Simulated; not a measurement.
# Sc4Ge2, a composed functional: a self-consistent calculation at fixed positions

Program: an electronic-structure code (development build), plane waves with its own PAW datasets. The cell is a known structure type with other elements put in, then strained and with its atoms displaced. It was generated, and needn't be a real material.

## Input

Lengths are in Å, energies in eV and positions fractional. Keys for the starting density, mixing and convergence are left out.

```yaml
crystal:
  lattice:
    - [3.957476, 0.003069, 0.060773]
    - [0.003069, 4.173992, -0.051293]
    - [0.112772, -0.095181, 7.533939]
  atoms:
    - { symbol: Sc, position: [0.726497, 0.23059, 0.994148] }
    - { symbol: Sc, position: [0.240429, 0.715234, 0.993396] }
    - { symbol: Sc, position: [0.272389, 0.157288, 0.337354] }
    - { symbol: Sc, position: [0.643365, 0.775532, 0.639925] }
    - { symbol: Ge, position: [0.272901, 0.264158, 0.71537] }
    - { symbol: Ge, position: [0.767355, 0.726999, 0.247693] }
kpoints:
  mp_grid: { grid: [3, 3, 2], shift: [0, 0, 0] }
magnetization:
  spin_polarized: false
scf:
  occupations: { method: gaussian, width: 0.0803 }
hamiltonian:
  pseudopotentials: { kind: paw }
  xc: { exchange: pbe, correlation: pbe, exx: { coeff: 0.295 } }
basis:
  ecutwfc: 420
```

## Result

The hybrid ran on the mesh above. Its free energy and density were then corrected to a 5×4×3 mesh, by adding the change that a PBE run showed between the two meshes.

- Free energy: -17140.4320 eV per cell, -2856.7387 eV per atom (its zero depends on the PAW datasets)
- Valence electrons: 72
- k-points at the start of the run: 10
- Spin: not polarised

Electrons near each atom are the smooth valence density's integral over a sphere (radii in Å: Sc 1.40, Ge 1.40). The spheres may overlap, only waves up to 11 Å⁻¹ are summed, and the values aren't ionic charges.

| Atom | Electrons |
|---|---|
| Sc 1 | 9.61 |
| Sc 2 | 9.67 |
| Sc 3 | 9.38 |
| Sc 4 | 9.44 |
| Ge 5 | 13.17 |
| Ge 6 | 13.18 |

Long-wave Fourier components of the smooth valence density, as its integral over the cell times exp(-iG·r), in electrons:

| h k l | d, Å | Re | Im |
|---|---|---|---|
| 0 0 1 | 7.530 | 5.70 | -0.34 |
| 0 1 0 | 4.173 | 2.24 | 1.02 |
| 1 0 0 | 3.956 | -6.97 | -1.63 |
| 0 0 2 | 3.765 | -10.9 | -4.53 |
| 0 1 -1 | 3.689 | -13.8 | 2.94 |
| 0 1 1 | 3.612 | 7.12 | -0.99 |
| 1 0 1 | 3.547 | 13.6 | -2.83 |
| 1 0 -1 | 3.459 | -7.45 | 7.65 |
| 1 1 0 | 2.874 | -17.9 | -0.38 |
| 1 -1 0 | 2.868 | 15.2 | -1.68 |
| 0 1 -2 | 2.831 | -6.33 | -2.05 |
| 1 0 2 | 2.769 | 6.58 | 4.07 |
| 0 1 2 | 2.761 | 5.93 | 2.40 |
| 1 -1 1 | 2.716 | -26.0 | -0.97 |

This state isn't known to be the ground state.
